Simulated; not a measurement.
# Rb2Sb2Ba, r2SCAN0: a self-consistent calculation at fixed positions

Program: an electronic-structure code (development build), plane waves with its own PAW datasets. The cell is a known structure type with other elements put in, at an estimated volume. It was generated, and needn't be a real material.

## Input

Lengths are in Å, energies in eV and positions fractional. Keys for the starting density, mixing and convergence are left out.

```yaml
crystal:
  lattice:
    - [2.695001, 4.667878, 0.0]
    - [-2.695001, 4.667878, 0.0]
    - [0.0, 0.0, 9.152834]
  atoms:
    - { symbol: Rb, position: [0.3333, 0.3334, 0.6247] }
    - { symbol: Rb, position: [0.6667, 0.6666, 0.3753] }
    - { symbol: Sb, position: [0.3333, 0.3334, 0.268] }
    - { symbol: Sb, position: [0.6667, 0.6666, 0.732] }
    - { symbol: Ba, position: [0.0, 0.0, 0.0] }
kpoints:
  mp_grid: { grid: [3, 3, 1], shift: [0, 0, 0] }
magnetization:
  spin_polarized: false
scf:
  occupations: { method: methfessel_paxton, width: 0.0139 }
hamiltonian:
  pseudopotentials: { kind: paw }
  xc: r2scan0
basis:
  ecutwfc: 500
```

## Result

The hybrid ran on the mesh above. Its free energy and density were then corrected to a 4×4×2 mesh, by adding the change that an r2SCAN run showed between the two meshes.

- Free energy: -25518.8523 eV per cell, -5103.7705 eV per atom (its zero depends on the PAW datasets)
- Valence electrons: 58
- k-points at the start of the run: 4
- Spin: not polarised

Electrons near each atom are the smooth valence density's integral over a sphere (radii in Å: Rb 1.40, Sb 1.40, Ba 1.40). The spheres may overlap, only waves up to 11 Å⁻¹ are summed, and the values aren't ionic charges.

| Atom | Electrons |
|---|---|
| Rb 1 | 7.54 |
| Rb 2 | 7.54 |
| Sb 3 | 13.10 |
| Sb 4 | 13.10 |
| Ba 5 | 7.25 |

Long-wave Fourier components of the smooth valence density, as its integral over the cell times exp(-iG·r), in electrons:

| h k l | d, Å | Re | Im |
|---|---|---|---|
| 0 0 1 | 9.153 | -6.04 | 0.00 |
| 0 1 0 | 4.668 | -12.2 | 0.00 |
| 1 0 0 | 4.668 | -12.2 | 0.00 |
| 1 1 0 | 4.668 | -12.2 | 0.00 |
| 0 0 2 | 4.576 | -17.0 | 0.00 |
| 0 1 1 | 4.158 | -1.63 | 0.00 |
| 0 1 -1 | 4.158 | 22.9 | 0.00 |
| 1 0 1 | 4.158 | -1.70 | 0.00 |
| 1 0 -1 | 4.158 | 23.0 | 0.00 |
| 1 1 1 | 4.158 | 23.0 | 0.00 |
| 1 1 -1 | 4.158 | -1.70 | 0.00 |
| 0 1 2 | 3.268 | 8.74 | 0.00 |
| 0 1 -2 | 3.268 | 17.4 | 0.00 |
| 1 0 2 | 3.268 | 8.74 | 0.00 |

This state isn't known to be the ground state.
